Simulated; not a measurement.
# Cu4Sr2O6, r2SCAN +U: a self-consistent calculation at fixed positions

Program: an electronic-structure code (development build), plane waves with its own PAW datasets. The cell matches entry 1532418 of the Crystallography Open Database, at 1.048 times its volume per atom.

## Input

Lengths are in Å, energies in eV and positions fractional. Keys for the starting density, mixing and convergence are left out.

```yaml
crystal:
  lattice:
    - [10.78836903, 0.0, 0.0]
    - [0.0, 3.94414256, 0.0]
    - [0.0, 0.0, 3.33054607]
  atoms:
    - { symbol: Cu, position: [0.072, 0.75, 0.72] }
    - { symbol: Cu, position: [0.428, 0.75, 0.72] }
    - { symbol: Cu, position: [0.572, 0.25, 0.28] }
    - { symbol: Cu, position: [0.928, 0.25, 0.28] }
    - { symbol: Sr, position: [0.25, 0.25, 0.245] }
    - { symbol: Sr, position: [0.75, 0.75, 0.755] }
    - { symbol: O, position: [0.064, 0.25, 0.753] }
    - { symbol: O, position: [0.436, 0.25, 0.753] }
    - { symbol: O, position: [0.564, 0.75, 0.247] }
    - { symbol: O, position: [0.936, 0.75, 0.247] }
    - { symbol: O, position: [0.25, 0.75, 0.387] }
    - { symbol: O, position: [0.75, 0.25, 0.613] }
kpoints:
  mp_grid: { grid: [2, 5, 5], shift: [0.0, 0.0, 0.5] }
magnetization:
  spin_polarized: true
scf:
  occupations: { method: fermi_dirac }
hamiltonian:
  pseudopotentials: { kind: paw }
  xc: r2scan
  hubbard:
    projectors: all-electron-ortho-atomic
    sites: [{ species: Cu, l: d, u_eff: 6.52 }]
basis:
  ecutwfc: 500
```

## Result

- Free energy: -37039.8138 eV per cell, -3086.6511 eV per atom (its zero depends on the PAW datasets)
- Energy extrapolated to zero smearing: -37039.7917 eV per cell
- Valence electrons: 132
- k-points at the start of the run: 18
- Spin: collinear
- Total spin moment of the cell: about 4.0 μB

Electrons near each atom are the smooth valence density's integral over a sphere (radii in Å: Cu 1.40, Sr 1.40, O 0.95). The spheres may overlap, only waves up to 11 Å⁻¹ are summed, and the values aren't ionic charges. The spin moments are the program's own, from other spheres that don't overlap.

| Atom | Electrons | Spin moment, μB |
|---|---|---|
| Cu 1 | 18.55 | 0.75 |
| Cu 2 | 18.55 | 0.75 |
| Cu 3 | 18.55 | 0.75 |
| Cu 4 | 18.55 | 0.75 |
| Sr 5 | 8.64 | 0.00 |
| Sr 6 | 8.64 | 0.00 |
| O 7 | 5.71 | 0.15 |
| O 8 | 5.71 | 0.15 |
| O 9 | 5.71 | 0.15 |
| O 10 | 5.71 | 0.15 |
| O 11 | 5.80 | 0.13 |
| O 12 | 5.80 | 0.13 |

Long-wave Fourier components of the smooth valence density, as its integral over the cell times exp(-iG·r), in electrons:

| h k l | d, Å | Re | Im |
|---|---|---|---|
| 2 0 0 | 5.394 | 31.4 | 0.00 |
| 1 1 0 | 3.704 | 17.9 | 0.00 |
| 1 -1 0 | 3.704 | -17.9 | 0.00 |
| 0 0 1 | 3.330 | -17.9 | 0.00 |
| 1 0 1 | 3.182 | 16.3 | 0.00 |
| 1 0 -1 | 3.182 | -16.3 | 0.00 |
| 2 0 1 | 2.834 | 0.10 | 0.00 |
| 2 0 -1 | 2.834 | 0.10 | 0.00 |
| 4 0 0 | 2.697 | 3.19 | 0.00 |
| 3 1 0 | 2.657 | 37.3 | 0.00 |
| 3 -1 0 | 2.657 | -37.3 | 0.00 |
| 0 1 1 | 2.545 | -38.6 | 0.00 |
| 0 1 -1 | 2.545 | 38.6 | 0.00 |
| 1 1 1 | 2.477 | -10.6 | 0.00 |

This state isn't known to be the ground state.
